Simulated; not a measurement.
# Fe2Ti2O6, r2SCAN: a self-consistent calculation at fixed positions

Program: an electronic-structure code (development build), plane waves with its own PAW datasets. The cell is a crystal's, with a point defect. It was generated, and needn't be a real material.

## Input

Lengths are in Å, energies in eV and positions fractional. Keys for the starting density, mixing and convergence are left out.

```yaml
crystal:
  lattice:
    - [2.503518, 4.505738, -0.014936]
    - [-2.607316, 4.565666, -0.136769]
    - [-2.460298, 1.461043, 4.635899]
  atoms:
    - { symbol: Fe, position: [0.354252, 0.290408, 0.064288] }
    - { symbol: Ti, position: [0.642589, 0.717568, 0.924231] }
    - { symbol: Fe, position: [0.154735, 0.696908, 0.450512] }
    - { symbol: Ti, position: [0.850109, 0.285392, 0.565395] }
    - { symbol: O, position: [0.561157, 0.2166, 0.725817] }
    - { symbol: O, position: [0.219321, 0.825734, 0.735452] }
    - { symbol: O, position: [0.942961, 0.486386, 0.732069] }
    - { symbol: O, position: [0.439771, 0.781776, 0.264534] }
    - { symbol: O, position: [0.768325, 0.180495, 0.258266] }
    - { symbol: O, position: [0.049952, 0.51174, 0.267764] }
kpoints:
  mp_grid: { grid: [4, 5, 4], shift: [0.5, 0.5, 0.5] }
magnetization:
  spin_polarized: false
scf:
  occupations: { method: fermi_dirac, width: 0.052 }
  lower_state_search: "off"
hamiltonian:
  pseudopotentials: { kind: paw }
  xc: r2scan
basis:
  ecutwfc: 500
```

## Result

- Free energy: -17397.0983 eV per cell, -1739.7098 eV per atom (its zero depends on the PAW datasets)
- Energy extrapolated to zero smearing: -17397.0935 eV per cell
- Valence electrons: 92
- k-points at the start of the run: 40
- Spin: not polarised

Electrons near each atom are the smooth valence density's integral over a sphere (radii in Å: Fe 1.40, Ti 1.40, O 0.95). The spheres may overlap, only waves up to 11 Å⁻¹ are summed, and the values aren't ionic charges.

| Atom | Electrons |
|---|---|
| Fe 1 | 15.42 |
| Ti 2 | 10.84 |
| Fe 3 | 16.25 |
| Ti 4 | 11.88 |
| O 5 | 5.75 |
| O 6 | 5.73 |
| O 7 | 5.76 |
| O 8 | 5.68 |
| O 9 | 5.67 |
| O 10 | 5.69 |

Long-wave Fourier components of the smooth valence density, as its integral over the cell times exp(-iG·r), in electrons:

| h k l | d, Å | Re | Im |
|---|---|---|---|
| 0 0 1 | 4.716 | -4.01 | -1.80 |
| 1 1 0 | 4.359 | 2.27 | 7.45 |
| 1 0 0 | 4.238 | 0.88 | -6.98 |
| 0 1 1 | 4.211 | 1.77 | -6.60 |
| 0 1 0 | 3.895 | -14.5 | -0.42 |
| 1 1 1 | 3.761 | -14.2 | -0.02 |
| 1 0 -1 | 3.700 | -12.9 | -0.43 |
| 1 1 -1 | 2.834 | -28.4 | -1.18 |
| 1 0 1 | 2.792 | -27.6 | 1.04 |
| 0 1 2 | 2.704 | -27.9 | 0.07 |
| 1 2 1 | 2.626 | 21.6 | 0.30 |
| 2 1 0 | 2.576 | 22.0 | -0.29 |
| 1 -1 -1 | 2.553 | 21.8 | -0.35 |
| 0 1 -1 | 2.459 | 1.44 | -8.25 |

This state isn't known to be the ground state.
